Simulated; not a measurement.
# N4P2Li2, PBE: a self-consistent calculation at fixed positions

Program: an electronic-structure code (development build), plane waves with its own PAW datasets. The cell matches entry 1540914 of the Crystallography Open Database, at 1.035 times its volume per atom.

## Input

Lengths are in Å, energies in eV and positions fractional. Keys for the starting density, mixing and convergence are left out.

```yaml
crystal:
  lattice:
    - [0.0, 4.627744, 0.0]
    - [4.627744, 0.0, 0.0]
    - [2.313872, 2.313872, -3.600031]
  atoms:
    - { symbol: "N", position: [0.375, 0.2949, 0.75] }
    - { symbol: "N", position: [0.7051, 0.125, 0.25] }
    - { symbol: "N", position: [0.875, 0.9551, 0.75] }
    - { symbol: "N", position: [0.0449, 0.625, 0.25] }
    - { symbol: P, position: [0.0, 0.0, 0.0] }
    - { symbol: P, position: [0.75, 0.25, 0.5] }
    - { symbol: Li, position: [0.5, 0.5, 0.0] }
    - { symbol: Li, position: [0.25, 0.75, 0.5] }
kpoints:
  mp_grid: { grid: [5, 5, 5], shift: [0.0, 0.0, 0.5] }
magnetization:
  spin_polarized: false
scf:
  occupations: { method: fermi_dirac }
  lower_state_search: "off"
hamiltonian:
  pseudopotentials: { kind: paw }
  xc: pbe
total_charge: -1
basis:
  ecutwfc: 420
```

## Result

- Free energy: -3451.4600 eV per cell, -431.4325 eV per atom (its zero depends on the PAW datasets)
- Energy extrapolated to zero smearing: -3451.4262 eV per cell
- Valence electrons: 37
- k-points at the start of the run: 18
- Spin: not polarised

Electrons near each atom are the smooth valence density's integral over a sphere (radii in Å: N 1.02, P 1.39, Li 1.40). The spheres may overlap, only waves up to 11 Å⁻¹ are summed, and the values aren't ionic charges.

| Atom | Electrons |
|---|---|
| N 1 | 5.34 |
| N 2 | 5.34 |
| N 3 | 5.34 |
| N 4 | 5.34 |
| P 5 | 7.59 |
| P 6 | 7.59 |
| Li 7 | 3.32 |
| Li 8 | 3.32 |

Long-wave Fourier components of the smooth valence density, as its integral over the cell times exp(-iG·r), in electrons:

| h k l | d, Å | Re | Im |
|---|---|---|---|
| 0 1 0 | 3.893 | 3.11 | -3.11 |
| 0 1 1 | 3.893 | 3.11 | 3.11 |
| 1 0 0 | 3.893 | 3.11 | 3.11 |
| 1 0 1 | 3.893 | 3.11 | -3.11 |
| 1 1 0 | 2.421 | 5.11 | 9.97 |
| 1 1 2 | 2.421 | 5.11 | -9.97 |
| 1 -1 1 | 2.421 | 5.11 | 9.97 |
| 1 -1 -1 | 2.421 | 5.11 | -9.97 |
| 0 2 1 | 2.314 | -3.55 | 0.00 |
| 2 0 1 | 2.314 | -3.55 | 0.00 |
| 0 1 2 | 2.131 | -2.70 | 2.70 |
| 0 1 -1 | 2.131 | -2.70 | -2.70 |
| 1 0 2 | 2.131 | -2.70 | -2.70 |
| 1 0 -1 | 2.131 | -2.70 | 2.70 |

This state isn't known to be the ground state.
